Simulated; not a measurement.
# I2Li8H2, r2SCAN with spin-orbit coupling: a self-consistent calculation at fixed positions

Program: an electronic-structure code (development build), plane waves with its own PAW datasets. The cell is a known structure type with other elements put in, at an estimated volume. It was generated, and needn't be a real material.

## Input

Lengths are in Å, energies in eV and positions fractional. Keys for the starting density, mixing and convergence are left out.

```yaml
crystal:
  lattice:
    - [0.0, 5.766426, 0.0]
    - [5.766426, 0.0, 0.0]
    - [2.883213, 2.883213, -5.839681]
  atoms:
    - { symbol: I, position: [0.875, 0.625, 0.75] }
    - { symbol: I, position: [0.125, 0.375, 0.25] }
    - { symbol: Li, position: [0.8263, 0.9759, 0.4362] }
    - { symbol: Li, position: [0.4759, 0.7375, 0.9362] }
    - { symbol: Li, position: [0.2375, 0.5879, 0.4362] }
    - { symbol: Li, position: [0.0879, 0.3263, 0.9362] }
    - { symbol: Li, position: [0.1737, 0.0241, 0.5638] }
    - { symbol: Li, position: [0.5241, 0.2625, 0.0638] }
    - { symbol: Li, position: [0.7625, 0.4121, 0.5638] }
    - { symbol: Li, position: [0.9121, 0.6737, 0.0638] }
    - { symbol: H, position: [0.375, 0.125, 0.75] }
    - { symbol: H, position: [0.625, 0.875, 0.25] }
kpoints:
  mp_grid: { grid: [4, 4, 3], shift: [0.5, 0.5, 0.0] }
magnetization:
  noncollinear: true
  spin_orbit: true
scf:
  occupations: { method: fermi_dirac }
hamiltonian:
  pseudopotentials: { kind: paw_fr }
  xc: r2scan
basis:
  ecutwfc: 500
```

## Result

- Free energy: -16703.1986 eV per cell, -1391.9332 eV per atom (its zero depends on the PAW datasets)
- Energy extrapolated to zero smearing: -16703.1424 eV per cell
- Valence electrons: 60
- k-points at the start of the run: 24
- Spin: spinor wavefunctions, with every site's spin moment under 0.01 μB

Electrons near each atom are the smooth valence density's integral over a sphere (radii in Å: I 1.40, Li 1.40, H 0.66). The spheres may overlap, only waves up to 11 Å⁻¹ are summed, and the values aren't ionic charges.

| Atom | Electrons |
|---|---|
| I 1 | 15.43 |
| I 2 | 15.43 |
| Li 3 | 2.97 |
| Li 4 | 2.97 |
| Li 5 | 2.97 |
| Li 6 | 2.97 |
| Li 7 | 2.97 |
| Li 8 | 2.97 |
| Li 9 | 2.97 |
| Li 10 | 2.97 |
| H 11 | 0.55 |
| H 12 | 0.55 |

Long-wave Fourier components of the smooth valence density, as its integral over the cell times exp(-iG·r), in electrons:

| h k l | d, Å | Re | Im |
|---|---|---|---|
| 0 1 0 | 5.171 | -20.2 | 0.00 |
| 0 1 1 | 5.171 | -20.2 | 0.00 |
| 1 0 0 | 5.171 | 20.2 | 0.00 |
| 1 0 1 | 5.171 | -20.2 | 0.00 |
| 1 1 0 | 3.343 | -22.8 | 0.00 |
| 1 1 2 | 3.343 | 22.8 | 0.00 |
| 1 -1 1 | 3.343 | 22.8 | 0.00 |
| 1 -1 -1 | 3.343 | -22.8 | 0.00 |
| 0 1 2 | 3.227 | 10.8 | 0.00 |
| 0 1 -1 | 3.227 | 10.8 | 0.00 |
| 1 0 2 | 3.227 | -10.8 | 0.00 |
| 1 0 -1 | 3.227 | 10.8 | 0.00 |
| 0 0 2 | 2.920 | -11.4 | 0.00 |
| 0 2 1 | 2.883 | 9.79 | 0.00 |

This state isn't known to be the ground state.
